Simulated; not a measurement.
# Ni2Te2, PBE: a self-consistent calculation at fixed positions

Program: an electronic-structure code (development build), plane waves with its own PAW datasets. The cell is a known structure type with other elements put in, at an estimated volume. It was generated, and needn't be a real material.

## Input

Lengths are in Å, energies in eV and positions fractional. Keys for the starting density, mixing and convergence are left out.

```yaml
crystal:
  lattice:
    - [5.6472383, 2.82361915, 2.82361915]
    - [2.82361915, 5.6472383, 2.82361915]
    - [2.82361915, 2.82361915, 5.6472383]
  atoms:
    - { symbol: Ni, position: [0.0, 0.0, 0.0], spin: 2.0 }
    - { symbol: Ni, position: [0.5, 0.5, 0.5], spin: 2.0 }
    - { symbol: Te, position: [0.25, 0.25, 0.25] }
    - { symbol: Te, position: [0.75, 0.75, 0.75] }
kpoints:
  mp_grid: { grid: [5, 5, 5], shift: [0.5, 0.5, 0.5] }
magnetization:
  spin_polarized: true
scf:
  occupations: { method: fermi_dirac }
hamiltonian:
  pseudopotentials: { kind: paw }
  xc: pbe
basis:
  ecutwfc: 420
```

## Result

- Free energy: -25638.9802 eV per cell, -6409.7451 eV per atom (its zero depends on the PAW datasets)
- Energy extrapolated to zero smearing: -25638.9197 eV per cell
- Valence electrons: 68
- k-points at the start of the run: 63 (the crystal's symmetry wasn't imposed)
- Spin: collinear
- Total spin moment of the cell: about 0.0 μB

Electrons near each atom are the smooth valence density's integral over a sphere (radii in Å: Ni 1.38, Te 1.40). The spheres may overlap, only waves up to 11 Å⁻¹ are summed, and the values aren't ionic charges. The spin moments are the program's own, from other spheres that don't overlap.

| Atom | Electrons | Spin moment, μB |
|---|---|---|
| Ni 1 | 17.19 | -0.40 |
| Ni 2 | 17.19 | 0.40 |
| Te 3 | 14.02 | 0.00 |
| Te 4 | 14.02 | 0.00 |

Long-wave Fourier components of the smooth valence density, as the integral over the cell of the density times exp(-iG·r), in electrons:

| h k l | d, Å | Re | Im |
|---|---|---|---|
| 0 1 1 | 3.260 | 8.20 | 0.00 |
| 1 0 1 | 3.260 | 8.20 | 0.00 |
| 1 1 0 | 3.260 | 8.20 | 0.00 |
| 2 2 2 | 3.260 | 8.20 | 0.00 |
| 1 2 1 | 2.824 | 44.0 | 0.00 |
| 1 1 2 | 2.824 | 44.0 | 0.00 |
| 2 1 1 | 2.824 | 44.0 | 0.00 |
| 0 1 -1 | 1.997 | 32.9 | 0.00 |
| 1 -1 0 | 1.997 | 32.9 | 0.00 |
| 1 0 -1 | 1.997 | 32.9 | 0.00 |
| 2 3 3 | 1.997 | 32.9 | 0.00 |
| 3 3 2 | 1.997 | 32.9 | 0.00 |
| 3 2 3 | 1.997 | 32.9 | 0.00 |
| 1 3 2 | 1.703 | 8.67 | 0.00 |

This state isn't known to be the ground state.
